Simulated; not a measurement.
# P2Cu3K3, PBE: a self-consistent calculation at fixed positions

Program: an electronic-structure code (development build), plane waves with its own PAW datasets. The cell is strained, with displaced atoms. It was generated, and needn't be a real material.

## Input

Lengths are in Å, energies in eV and positions fractional. Keys for the starting density, mixing and convergence are left out.

```yaml
crystal:
  lattice:
    - [2.786583, 4.870729, 0.007239]
    - [-2.747535, 4.848185, -0.034513]
    - [0.035476, -3.257926, 6.492617]
  atoms:
    - { symbol: P, position: [0.748213, 0.76254, 0.212897] }
    - { symbol: P, position: [0.225102, 0.277724, 0.722571] }
    - { symbol: Cu, position: [0.535387, 0.489361, 0.026595] }
    - { symbol: Cu, position: [0.990227, 0.492805, 0.9995] }
    - { symbol: Cu, position: [0.475622, 0.015704, 0.973257] }
    - { symbol: K, position: [0.521281, 0.482659, 0.493029] }
    - { symbol: K, position: [0.085855, 0.136495, 0.304688] }
    - { symbol: K, position: [0.93161, 0.945617, 0.7483] }
kpoints:
  mp_grid: { grid: [4, 4, 3], shift: [0.5, 0.5, 0.5] }
magnetization:
  spin_polarized: false
scf:
  occupations: { method: fermi_dirac }
  lower_state_search: "off"
hamiltonian:
  pseudopotentials: { kind: paw }
  xc: pbe
basis:
  ecutwfc: 420
```

## Result

- Free energy: -26001.8439 eV per cell, -3250.2305 eV per atom (its zero depends on the PAW datasets)
- Energy extrapolated to zero smearing: -26001.8435 eV per cell
- Valence electrons: 94
- k-points at the start of the run: 24
- Spin: not polarised

Electrons near each atom are the smooth valence density's integral over a sphere (radii in Å: P 1.39, Cu 1.40, K 1.40). The spheres may overlap, only waves up to 11 Å⁻¹ are summed, and the values aren't ionic charges.

| Atom | Electrons |
|---|---|
| P 1 | 5.03 |
| P 2 | 4.55 |
| Cu 3 | 18.64 |
| Cu 4 | 18.81 |
| Cu 5 | 18.61 |
| K 6 | 7.86 |
| K 7 | 7.95 |
| K 8 | 7.90 |

Long-wave Fourier components of the smooth valence density, as its integral over the cell times exp(-iG·r), in electrons:

| h k l | d, Å | Re | Im |
|---|---|---|---|
| 0 0 1 | 6.483 | 42.9 | 0.28 |
| 1 1 -1 | 4.721 | -13.2 | -0.62 |
| 1 0 0 | 4.695 | -10.5 | 2.45 |
| 0 1 0 | 4.636 | -13.1 | -7.10 |
| 1 1 0 | 4.337 | -10.8 | -7.01 |
| 0 1 -1 | 4.326 | -11.0 | -6.90 |
| 1 0 -1 | 4.305 | -12.6 | 2.18 |
| 1 1 -2 | 3.447 | -13.5 | 2.56 |
| 1 0 1 | 3.443 | -10.1 | 4.40 |
| 0 1 1 | 3.386 | -12.3 | 6.28 |
| 0 0 2 | 3.241 | 35.2 | 2.08 |
| 0 1 -2 | 3.044 | -29.7 | -13.3 |
| 1 1 1 | 3.028 | -28.5 | -5.11 |
| 1 0 -2 | 3.013 | -29.3 | 0.36 |

This state isn't known to be the ground state.
